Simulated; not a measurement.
# Nb2C2, a composed functional: a self-consistent calculation at fixed positions

Program: an electronic-structure code (development build), plane waves with its own PAW datasets. The cell is strained, with displaced atoms. It was generated, and needn't be a real material.

## Input

Lengths are in Å, energies in eV and positions fractional. Keys for the starting density, mixing and convergence are left out.

```yaml
crystal:
  lattice:
    - [-2.301623, 4.416337, 2.299718]
    - [2.205638, -0.001773, 2.207279]
    - [2.240287, 2.195711, -0.036421]
  atoms:
    - { symbol: Nb, position: [0.994324, 0.922616, 0.013043] }
    - { symbol: Nb, position: [0.464895, 0.46685, 0.032891] }
    - { symbol: C, position: [0.245666, 0.745776, 0.534451] }
    - { symbol: C, position: [0.722764, 0.118134, 0.599079] }
kpoints:
  mp_grid: { grid: [4, 7, 7], shift: [0.5, 0.0, 0.5] }
magnetization:
  spin_polarized: false
scf:
  occupations: { method: cold, width: 0.0161 }
  lower_state_search: "off"
hamiltonian:
  pseudopotentials: { kind: paw }
  xc: { exchange: r2scan, correlation: pbe }
basis:
  ecutwfc: 500
```

## Result

- Free energy: -9631.6635 eV per cell, -2407.9159 eV per atom (its zero depends on the PAW datasets)
- Energy extrapolated to zero smearing: -9631.6635 eV per cell
- Valence electrons: 34
- k-points at the start of the run: 98
- Spin: not polarised

Electrons near each atom are the smooth valence density's integral over a sphere (radii in Å: Nb 1.40, C 1.06). The spheres may overlap, only waves up to 11 Å⁻¹ are summed, and the values aren't ionic charges.

| Atom | Electrons |
|---|---|
| Nb 1 | 11.70 |
| Nb 2 | 11.87 |
| C 3 | 4.21 |
| C 4 | 4.01 |

Long-wave Fourier components of the smooth valence density, as its integral over the cell times exp(-iG·r), in electrons:

| h k l | d, Å | Re | Im |
|---|---|---|---|
| 1 0 0 | 5.235 | -0.25 | -1.93 |
| 0 1 0 | 2.677 | 0.99 | 2.29 |
| 0 1 1 | 2.674 | -1.35 | 2.33 |
| 1 0 1 | 2.667 | -0.56 | -0.17 |
| 2 0 0 | 2.618 | 6.83 | 2.03 |
| 0 0 1 | 2.599 | 7.54 | 0.06 |
| 1 -1 0 | 2.548 | 6.90 | -1.09 |
| 1 1 1 | 2.545 | 6.54 | 3.19 |
| 1 1 0 | 2.247 | 10.6 | 5.61 |
| 1 -1 -1 | 2.246 | 11.8 | -0.35 |
| 2 0 1 | 2.202 | 11.6 | 0.28 |
| 1 0 -1 | 2.093 | 1.01 | -0.80 |
| 2 -1 0 | 2.034 | -0.92 | -2.25 |
| 2 1 1 | 2.033 | 0.84 | 0.33 |

This state isn't known to be the ground state.
